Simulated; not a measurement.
# Sn4Mn6Li, r2SCAN: a self-consistent calculation at fixed positions

Program: an electronic-structure code (development build), plane waves with its own PAW datasets. The cell is a known structure type with other elements put in, then strained and with its atoms displaced. It was generated, and needn't be a real material.

## Input

Lengths are in Å, energies in eV and positions fractional. Keys for the starting density, mixing and convergence are left out.

```yaml
crystal:
  lattice:
    - [0.023648, 5.449157, 0.026721]
    - [4.701648, -2.704097, 0.003924]
    - [3.112552, -0.021071, -7.003877]
  atoms:
    - { symbol: Sn, position: [0.305785, 0.643271, 0.503944] }
    - { symbol: Sn, position: [0.673215, 0.324879, 0.506279] }
    - { symbol: Sn, position: [0.131583, 0.255308, 0.869327] }
    - { symbol: Sn, position: [0.87055, 0.701278, 0.129838] }
    - { symbol: Mn, position: [0.387204, 0.810109, 0.195715] }
    - { symbol: Mn, position: [0.596842, 0.196745, 0.823595] }
    - { symbol: Li, position: [0.989595, 0.973317, 0.510829] }
    - { symbol: Mn, position: [0.606409, 0.705383, 0.803732] }
    - { symbol: Mn, position: [0.887511, 0.306264, 0.173175] }
    - { symbol: Mn, position: [0.391034, 0.263721, 0.194456] }
    - { symbol: Mn, position: [0.099621, 0.706021, 0.820636] }
kpoints:
  mp_grid: { grid: [4, 4, 3], shift: [0.5, 0.5, 0.0] }
magnetization:
  spin_polarized: false
scf:
  occupations: { method: gaussian, width: 0.0101 }
  lower_state_search: "off"
hamiltonian:
  pseudopotentials: { kind: paw }
  xc: r2scan
basis:
  ecutwfc: 500
```

## Result

- Free energy: -47767.1783 eV per cell, -4342.4708 eV per atom (its zero depends on the PAW datasets)
- Energy extrapolated to zero smearing: -47767.1776 eV per cell
- Valence electrons: 149
- k-points at the start of the run: 24
- Spin: not polarised

Electrons near each atom are the smooth valence density's integral over a sphere (radii in Å: Sn 1.40, Mn 1.40, Li 1.40). The spheres may overlap, only waves up to 11 Å⁻¹ are summed, and the values aren't ionic charges.

| Atom | Electrons |
|---|---|
| Sn 1 | 12.61 |
| Sn 2 | 12.50 |
| Sn 3 | 12.71 |
| Sn 4 | 12.99 |
| Mn 5 | 14.79 |
| Mn 6 | 14.64 |
| Li 7 | 2.86 |
| Mn 8 | 14.51 |
| Mn 9 | 14.88 |
| Mn 10 | 14.55 |
| Mn 11 | 14.58 |

Long-wave Fourier components of the smooth valence density, as its integral over the cell times exp(-iG·r), in electrons:

| h k l | d, Å | Re | Im |
|---|---|---|---|
| 0 0 1 | 7.015 | 22.2 | 0.64 |
| 1 0 0 | 4.632 | -11.6 | -0.87 |
| 0 1 1 | 4.592 | -2.47 | -1.80 |
| 1 -1 0 | 4.582 | -20.1 | -6.64 |
| 0 1 0 | 4.314 | -16.1 | -1.56 |
| 1 -1 -1 | 4.299 | 9.42 | -9.03 |
| 1 0 1 | 4.298 | 6.49 | 1.49 |
| 1 0 -1 | 3.542 | 13.0 | 1.08 |
| 0 0 2 | 3.507 | -27.9 | -0.30 |
| 1 -1 1 | 3.497 | 3.36 | 1.15 |
| 0 1 2 | 3.497 | -4.23 | -0.27 |
| 0 1 -1 | 3.152 | 11.1 | -0.95 |
| 1 -1 -2 | 3.143 | 7.61 | -0.81 |
| 1 0 2 | 3.127 | 14.3 | -0.26 |

This state isn't known to be the ground state.
